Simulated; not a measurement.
# AlCu2Mn, PBEsol: a self-consistent calculation at fixed positions

Program: an electronic-structure code (development build), plane waves with its own PAW datasets. The cell matches entry 5910083 of the Crystallography Open Database, at 1.018 times its volume per atom.

## Input

Lengths are in Å, energies in eV and positions fractional. Keys for the starting density, mixing and convergence are left out.

```yaml
crystal:
  lattice:
    - [0.0, 2.9927, 2.9927]
    - [2.9927, 0.0, 2.9927]
    - [2.9927, 2.9927, 0.0]
  atoms:
    - { symbol: Al, position: [0.0, 0.0, 0.0] }
    - { symbol: Cu, position: [0.25, 0.25, 0.25] }
    - { symbol: Cu, position: [0.75, 0.75, 0.75] }
    - { symbol: Mn, position: [0.5, 0.5, 0.5] }
kpoints:
  mp_grid: { grid: [5, 5, 5], shift: [0.0, 0.0, 0.0] }
magnetization:
  spin_polarized: false
scf:
  occupations: { method: fermi_dirac, width: 0.0854 }
  lower_state_search: "off"
hamiltonian:
  pseudopotentials: { kind: paw }
  xc: pbesol
basis:
  ecutwfc: 420
```

## Result

- Free energy: -17569.9982 eV per cell, -4392.4995 eV per atom (its zero depends on the PAW datasets)
- Energy extrapolated to zero smearing: -17569.9073 eV per cell
- Valence electrons: 56
- k-points at the start of the run: 10
- Spin: not polarised

Electrons near each atom are the smooth valence density's integral over a sphere (radii in Å: Al 1.40, Cu 1.40, Mn 1.40). The spheres may overlap, only waves up to 11 Å⁻¹ are summed, and the values aren't ionic charges.

| Atom | Electrons |
|---|---|
| Al 1 | 2.28 |
| Cu 2 | 18.78 |
| Cu 3 | 18.78 |
| Mn 4 | 14.54 |

Long-wave Fourier components of the smooth valence density, as its integral over the cell times exp(-iG·r), in electrons:

| h k l | d, Å | Re | Im |
|---|---|---|---|
| 0 0 1 | 3.456 | -10.4 | 0.00 |
| 0 1 0 | 3.456 | -10.4 | 0.00 |
| 1 0 0 | 3.456 | -10.4 | 0.00 |
| 1 1 1 | 3.456 | -10.4 | 0.00 |
| 0 1 1 | 2.993 | -18.2 | 0.00 |
| 1 0 1 | 2.993 | -18.2 | 0.00 |
| 1 1 0 | 2.993 | -18.2 | 0.00 |
| 0 1 -1 | 2.116 | 31.4 | 0.00 |
| 1 0 -1 | 2.116 | 31.4 | 0.00 |
| 1 1 2 | 2.116 | 31.4 | 0.00 |
| 1 -1 0 | 2.116 | 31.4 | 0.00 |
| 1 2 1 | 2.116 | 31.4 | 0.00 |
| 2 1 1 | 2.116 | 31.4 | 0.00 |
| 0 1 2 | 1.805 | -6.85 | 0.00 |

This state isn't known to be the ground state.
